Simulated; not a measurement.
# Ba8Fe4O24H4, PBE: a self-consistent calculation at fixed positions

Program: an electronic-structure code (development build), plane waves with its own PAW datasets. The cell is a slab in vacuum. It was generated, and needn't be a real material.

## Input

Lengths are in Å, energies in eV and positions fractional. Keys for the starting density, mixing and convergence are left out.

```yaml
crystal:
  lattice:
    - [5.726389, 0.0, 0.0]
    - [2.849889, -4.93984, 0.0]
    - [0.0, 0.0, 34.58445976]
  atoms:
    - { symbol: Ba, position: [0.285671, 0.293836, 0.24788475] }
    - { symbol: Ba, position: [0.646483, 0.617908, 0.38037371] }
    - { symbol: Ba, position: [0.973104, 0.939281, 0.51690344] }
    - { symbol: Ba, position: [0.306885, 0.279664, 0.65507551] }
    - { symbol: Ba, position: [0.969456, 0.955772, 0.31309472] }
    - { symbol: Ba, position: [0.299337, 0.287376, 0.44815675] }
    - { symbol: Ba, position: [0.617725, 0.622374, 0.58263277] }
    - { symbol: Ba, position: [0.99286, 0.946511, 0.7191464] }
    - { symbol: Fe, position: [0.306006, 0.285153, 0.34602067] }
    - { symbol: Fe, position: [0.620459, 0.63463, 0.48441642] }
    - { symbol: Fe, position: [0.974255, 0.949455, 0.61933214] }
    - { symbol: Fe, position: [0.312503, 0.285056, 0.75422487] }
    - { symbol: O, position: [0.320142, 0.789691, 0.24780739] }
    - { symbol: O, position: [0.648568, 0.111577, 0.38403913] }
    - { symbol: O, position: [0.995103, 0.454245, 0.51776981] }
    - { symbol: O, position: [0.327968, 0.778638, 0.65502879] }
    - { symbol: O, position: [0.792295, 0.298843, 0.24836045] }
    - { symbol: O, position: [0.120978, 0.632835, 0.3847906] }
    - { symbol: O, position: [0.461733, 0.96878, 0.52153481] }
    - { symbol: O, position: [0.806498, 0.300954, 0.65614335] }
    - { symbol: O, position: [0.942367, 0.471211, 0.3103784] }
    - { symbol: O, position: [0.269296, 0.803771, 0.44790626] }
    - { symbol: O, position: [0.627217, 0.13808, 0.58407595] }
    - { symbol: O, position: [0.965166, 0.46155, 0.71639945] }
    - { symbol: O, position: [0.47197, 0.936536, 0.31142173] }
    - { symbol: O, position: [0.816832, 0.266873, 0.44641404] }
    - { symbol: O, position: [0.164253, 0.593211, 0.58205212] }
    - { symbol: O, position: [0.500102, 0.928237, 0.71873811] }
    - { symbol: O, position: [0.471687, 0.472012, 0.31218545] }
    - { symbol: O, position: [0.813539, 0.790587, 0.44615283] }
    - { symbol: O, position: [0.155776, 0.107418, 0.58387525] }
    - { symbol: O, position: [0.487241, 0.466966, 0.71827927] }
    - { symbol: O, position: [0.785362, 0.777797, 0.24577513] }
    - { symbol: O, position: [0.123564, 0.112816, 0.381296] }
    - { symbol: O, position: [0.469542, 0.448525, 0.519321] }
    - { symbol: O, position: [0.794382, 0.774519, 0.65670638] }
    - { symbol: H, position: [0.612139, 0.638442, 0.28086049] }
    - { symbol: H, position: [0.965226, 0.954715, 0.41406798] }
    - { symbol: H, position: [0.305773, 0.282497, 0.55018405] }
    - { symbol: H, position: [0.641803, 0.613246, 0.68689839] }
kpoints:
  mp_grid: { grid: [4, 4, 1], shift: [0.5, 0.0, 0.0] }
magnetization:
  spin_polarized: false
scf:
  occupations: { method: fermi_dirac }
  lower_state_search: "off"
hamiltonian:
  pseudopotentials: { kind: paw }
  xc: pbe
efield:
  axis: 3
  dipole_correction: true
basis:
  ecutwfc: 420
```

## Result

- Free energy: -79168.6851 eV per cell, -1979.2171 eV per atom (its zero depends on the PAW datasets)
- Energy extrapolated to zero smearing: -79167.7153 eV per cell
- Valence electrons: 292
- k-points at the start of the run: 8
- Spin: not polarised

Electrons near each atom are the smooth valence density's integral over a sphere (radii in Å: Ba 1.40, Fe 1.40, O 0.95, H 0.66). The spheres may overlap, only waves up to 11 Å⁻¹ are summed, and the values aren't ionic charges.

| Atom | Electrons |
|---|---|
| Ba 1 | 7.35 |
| Ba 2 | 7.39 |
| Ba 3 | 7.39 |
| Ba 4 | 7.40 |
| Ba 5 | 7.39 |
| Ba 6 | 7.39 |
| Ba 7 | 7.40 |
| Ba 8 | 7.37 |
| Fe 9 | 15.44 |
| Fe 10 | 15.41 |
| Fe 11 | 15.42 |
| Fe 12 | 15.10 |
| O 13 | 5.27 |
| O 14 | 5.41 |
| O 15 | 5.41 |
| O 16 | 5.43 |
| O 17 | 5.26 |
| O 18 | 5.41 |
| O 19 | 5.43 |
| O 20 | 5.41 |
| O 21 | 5.41 |
| O 22 | 5.40 |
| O 23 | 5.41 |
| O 24 | 5.38 |
| O 25 | 5.43 |
| O 26 | 5.38 |
| O 27 | 5.40 |
| O 28 | 5.38 |
| O 29 | 5.42 |
| O 30 | 5.40 |
| O 31 | 5.42 |
| O 32 | 5.38 |
| O 33 | 5.25 |
| O 34 | 5.42 |
| O 35 | 5.44 |
| O 36 | 5.40 |
| H 37 | 0.33 |
| H 38 | 0.31 |
| H 39 | 0.31 |
| H 40 | 0.32 |

Long-wave Fourier components of the smooth valence density, as its integral over the cell times exp(-iG·r), in electrons:

| h k l | d, Å | Re | Im |
|---|---|---|---|
| 0 0 1 | 34.584 | -169 | -2.06 |
| 0 0 2 | 17.292 | -23.1 | -0.82 |
| 0 0 3 | 11.528 | 50.9 | 1.60 |
| 0 0 4 | 8.646 | 20.2 | 0.38 |
| 0 0 5 | 6.917 | -24.3 | 1.38 |
| 0 0 6 | 5.764 | -9.76 | 2.21 |
| 1 0 0 | 4.960 | -7.21 | -13.8 |
| 1 1 0 | 4.949 | -10.9 | 4.43 |
| 0 0 7 | 4.941 | -10.2 | -19.4 |
| 0 1 0 | 4.940 | -3.49 | -8.93 |
| 1 0 1 | 4.910 | 5.07 | 3.98 |
| 1 0 -1 | 4.910 | -1.45 | -8.03 |
| 1 1 1 | 4.899 | -10.6 | 10.0 |
| 1 1 -1 | 4.899 | 4.85 | -2.29 |

This state isn't known to be the ground state.
